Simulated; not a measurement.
# ErSnPd2, PBE +U: a self-consistent calculation at fixed positions

Program: an electronic-structure code (development build), plane waves with its own PAW datasets. The cell matches entry 1524550 of the Crystallography Open Database, at 1.001 times its volume per atom.

## Input

Lengths are in Å, energies in eV and positions fractional. Keys for the starting density, mixing and convergence are left out.

```yaml
crystal:
  lattice:
    - [0.0, 3.34352002, 3.34352002]
    - [3.34352002, 0.0, 3.34352002]
    - [3.34352002, 3.34352002, 0.0]
  atoms:
    - { symbol: Er, position: [0.0, 0.0, 0.0] }
    - { symbol: Sn, position: [0.5, 0.5, 0.5] }
    - { symbol: Pd, position: [0.25, 0.25, 0.25] }
    - { symbol: Pd, position: [0.75, 0.75, 0.75] }
kpoints:
  mp_grid: { grid: [5, 5, 5], shift: [0.0, 0.0, 0.0] }
magnetization:
  spin_polarized: true
scf:
  occupations: { method: fermi_dirac, width: 0.1119 }
hamiltonian:
  pseudopotentials: { kind: paw }
  xc: pbe
  hubbard:
    projectors: all-electron-ortho-atomic
    sites: [{ species: Er, l: f, u_eff: 7.1 }]
basis:
  ecutwfc: 420
```

## Result

- Free energy: -32059.7642 eV per cell, -8014.9411 eV per atom (its zero depends on the PAW datasets)
- Energy extrapolated to zero smearing: -32059.7220 eV per cell
- Valence electrons: 72
- k-points at the start of the run: 63 (the crystal's symmetry wasn't imposed)
- Spin: collinear
- Total spin moment of the cell: about 3.1 μB

Electrons near each atom are the smooth valence density's integral over a sphere (radii in Å: Er 1.40, Sn 1.40, Pd 1.40). The spheres may overlap, only waves up to 11 Å⁻¹ are summed, and the values aren't ionic charges. The spin moments are the program's own, from other spheres that don't overlap.

| Atom | Electrons | Spin moment, μB |
|---|---|---|
| Er 1 | 19.93 | 3.03 |
| Sn 2 | 12.33 | 0.00 |
| Pd 3 | 17.37 | 0.00 |
| Pd 4 | 17.37 | 0.00 |

Eigenvalues of the Hubbard occupation matrices (spin up; spin down):

- Er 1 4f: 1.00 1.00 1.00 1.00 1.00 1.00 1.00; 0.01 0.01 0.01 1.00 1.00 1.00 1.00

Long-wave Fourier components of the smooth valence density, as its integral over the cell times exp(-iG·r), in electrons:

| h k l | d, Å | Re | Im |
|---|---|---|---|
| 0 0 1 | 3.861 | 6.73 | 0.00 |
| 0 1 0 | 3.861 | 6.73 | 0.00 |
| 1 0 0 | 3.861 | 6.73 | 0.00 |
| 1 1 1 | 3.861 | 6.73 | 0.00 |
| 0 1 1 | 3.344 | -1.04 | 0.00 |
| 1 0 1 | 3.344 | -1.04 | 0.00 |
| 1 1 0 | 3.344 | -1.04 | 0.00 |
| 1 2 1 | 2.364 | 36.8 | 0.00 |
| 2 1 1 | 2.364 | 36.8 | 0.00 |
| 0 1 -1 | 2.364 | 36.8 | 0.00 |
| 1 0 -1 | 2.364 | 36.8 | 0.00 |
| 1 1 2 | 2.364 | 36.8 | 0.00 |
| 1 -1 0 | 2.364 | 36.8 | 0.00 |
| 0 1 2 | 2.016 | 4.89 | 0.00 |

This state isn't known to be the ground state. An open f shell has many self-consistent states, and a run often ends in a higher one.
